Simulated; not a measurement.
# Ce2N2, r2SCAN +U with spin-orbit coupling: a self-consistent calculation at fixed positions

Program: an electronic-structure code (development build), plane waves with its own PAW datasets. The cell is a known structure type with other elements put in, at an estimated volume. It was generated, and needn't be a real material.

## Input

Lengths are in Å, energies in eV and positions fractional. Keys for the starting density, mixing and convergence are left out.

```yaml
crystal:
  lattice:
    - [2.533314, 2.533314, 5.066628]
    - [5.066628, 2.533314, 2.533314]
    - [2.533314, 5.066628, 2.533314]
  atoms:
    - { symbol: Ce, position: [0.0, 0.0, 0.0], spin: 1, spin_axis: [0.40825, 0.8165, 0.40825] }
    - { symbol: Ce, position: [0.5, 0.5, 0.5], spin: -1, spin_axis: [0.40825, 0.8165, 0.40825] }
    - { symbol: "N", position: [0.25, 0.25, 0.25] }
    - { symbol: "N", position: [0.75, 0.75, 0.75] }
kpoints:
  mp_grid: { grid: [6, 6, 6], shift: [0.0, 0.0, 0.0] }
magnetization:
  noncollinear: true
  spin_orbit: true
scf:
  occupations: { method: cold, width: 0.0166 }
hamiltonian:
  pseudopotentials: { kind: paw_fr }
  xc: r2scan
  hubbard:
    projectors: all-electron-ortho-atomic
    sites: [{ species: Ce, l: f, u: 4.15, j: 0.85 }]
basis:
  ecutwfc: 500
```

## Result

- Free energy: -13925.0645 eV per cell, -3481.2661 eV per atom (its zero depends on the PAW datasets)
- Energy extrapolated to zero smearing: -13925.0644 eV per cell
- Valence electrons: 34
- k-points at the start of the run: 68
- Spin: spinor wavefunctions
- Total spin moment of the cell: about (0.0, 0.0, 0.0) μB

Electrons near each atom are the smooth valence density's integral over a sphere (radii in Å: Ce 1.40, N 1.02). The spheres may overlap, only waves up to 11 Å⁻¹ are summed, and the values aren't ionic charges. The spin moments are the program's own, under a smooth weight round each atom that overlaps its neighbours', so an atom can show some of a neighbour's spin and they needn't add up to the total.

| Atom | Electrons | Spin moment (x, y, z), μB |
|---|---|---|
| Ce 1 | 9.45 | 0.34, 0.68, 0.34 |
| Ce 2 | 9.45 | -0.34, -0.68, -0.34 |
| N 3 | 4.88 | 0.00, 0.00, 0.00 |
| N 4 | 4.88 | 0.00, 0.00, 0.00 |

Eigenvalues of the Hubbard occupation matrices (spin and orbital together):

- Ce 1 4f: 0.00 0.01 0.01 0.01 0.01 0.01 0.01 0.02 0.02 0.02 0.03 0.03 0.03 0.92
- Ce 2 4f: 0.00 0.01 0.01 0.01 0.01 0.01 0.01 0.02 0.02 0.02 0.03 0.03 0.03 0.92

Long-wave Fourier components of the smooth valence density, as its integral over the cell times exp(-iG·r), in electrons:

| h k l | d, Å | Re | Im |
|---|---|---|---|
| 1 1 0 | 2.925 | 1.91 | 0.00 |
| 0 1 1 | 2.925 | 1.91 | 0.00 |
| 1 0 1 | 2.925 | 1.91 | 0.00 |
| 2 2 2 | 2.925 | 1.90 | 0.00 |
| 1 1 2 | 2.533 | 12.7 | 0.00 |
| 1 2 1 | 2.533 | 12.7 | 0.00 |
| 2 1 1 | 2.533 | 12.7 | 0.00 |
| 0 1 -1 | 1.791 | 4.80 | 0.00 |
| 2 3 3 | 1.791 | 4.80 | 0.00 |
| 1 0 -1 | 1.791 | 4.80 | 0.00 |
| 3 2 3 | 1.791 | 4.80 | 0.00 |
| 3 3 2 | 1.791 | 4.80 | 0.00 |
| 1 -1 0 | 1.791 | 4.80 | 0.00 |
| 0 0 2 | 1.528 | -2.21 | 0.00 |

This state isn't known to be the ground state. An open f shell has many self-consistent states, and a run often ends in a higher one.
